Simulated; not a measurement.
# LaCo2Si2, PBEsol: a self-consistent calculation at fixed positions

Program: an electronic-structure code (development build), plane waves with its own PAW datasets. The cell is a known structure type with other elements put in, then strained and with its atoms displaced. It was generated, and needn't be a real material.

## Input

Lengths are in Å, energies in eV and positions fractional. Keys for the starting density, mixing and convergence are left out.

```yaml
crystal:
  lattice:
    - [-0.001567, 3.874607, 0.077259]
    - [3.857612, -0.001567, 0.00058]
    - [1.927203, 1.827387, -5.530237]
  atoms:
    - { symbol: La, position: [0.011621, 0.006407, 0.007314] }
    - { symbol: Co, position: [0.759818, 0.233729, 0.494399] }
    - { symbol: Co, position: [0.246593, 0.756018, 0.525058] }
    - { symbol: Si, position: [0.392239, 0.367616, 0.240765] }
    - { symbol: Si, position: [0.599333, 0.61474, 0.740448] }
kpoints:
  mp_grid: { grid: [5, 5, 3], shift: [0.5, 0.0, 0.5] }
magnetization:
  spin_polarized: false
scf:
  occupations: { method: fermi_dirac }
  lower_state_search: "off"
hamiltonian:
  pseudopotentials: { kind: paw }
  xc: pbesol
basis:
  ecutwfc: 420
```

## Result

- Free energy: -17593.0628 eV per cell, -3518.6126 eV per atom (its zero depends on the PAW datasets)
- Energy extrapolated to zero smearing: -17592.9979 eV per cell
- Valence electrons: 53
- k-points at the start of the run: 38
- Spin: not polarised

Electrons near each atom are the smooth valence density's integral over a sphere (radii in Å: La 1.40, Co 1.39, Si 1.40). The spheres may overlap, only waves up to 11 Å⁻¹ are summed, and the values aren't ionic charges.

| Atom | Electrons |
|---|---|
| La 1 | 8.28 |
| Co 2 | 16.84 |
| Co 3 | 16.91 |
| Si 4 | 3.52 |
| Si 5 | 3.76 |

Long-wave Fourier components of the smooth valence density, as its integral over the cell times exp(-iG·r), in electrons:

| h k l | d, Å | Re | Im |
|---|---|---|---|
| 0 0 1 | 5.566 | -22.9 | 1.52 |
| 1 0 0 | 3.703 | 3.86 | -0.52 |
| 0 1 0 | 3.645 | 4.91 | -0.30 |
| 0 1 1 | 3.645 | -1.56 | -0.63 |
| 1 0 1 | 3.613 | 4.84 | -0.94 |
| 0 0 2 | 2.783 | 25.2 | -3.47 |
| 1 -1 0 | 2.734 | -18.9 | 1.11 |
| 1 0 -1 | 2.734 | 1.02 | -0.26 |
| 1 1 1 | 2.732 | -18.9 | 0.91 |
| 0 1 -1 | 2.675 | 4.87 | 0.06 |
| 0 1 2 | 2.674 | 10.3 | -0.79 |
| 1 0 2 | 2.628 | 0.56 | 0.18 |
| 1 -1 -1 | 2.481 | 24.8 | 0.21 |
| 1 1 0 | 2.480 | 25.3 | -0.02 |

This state isn't known to be the ground state.
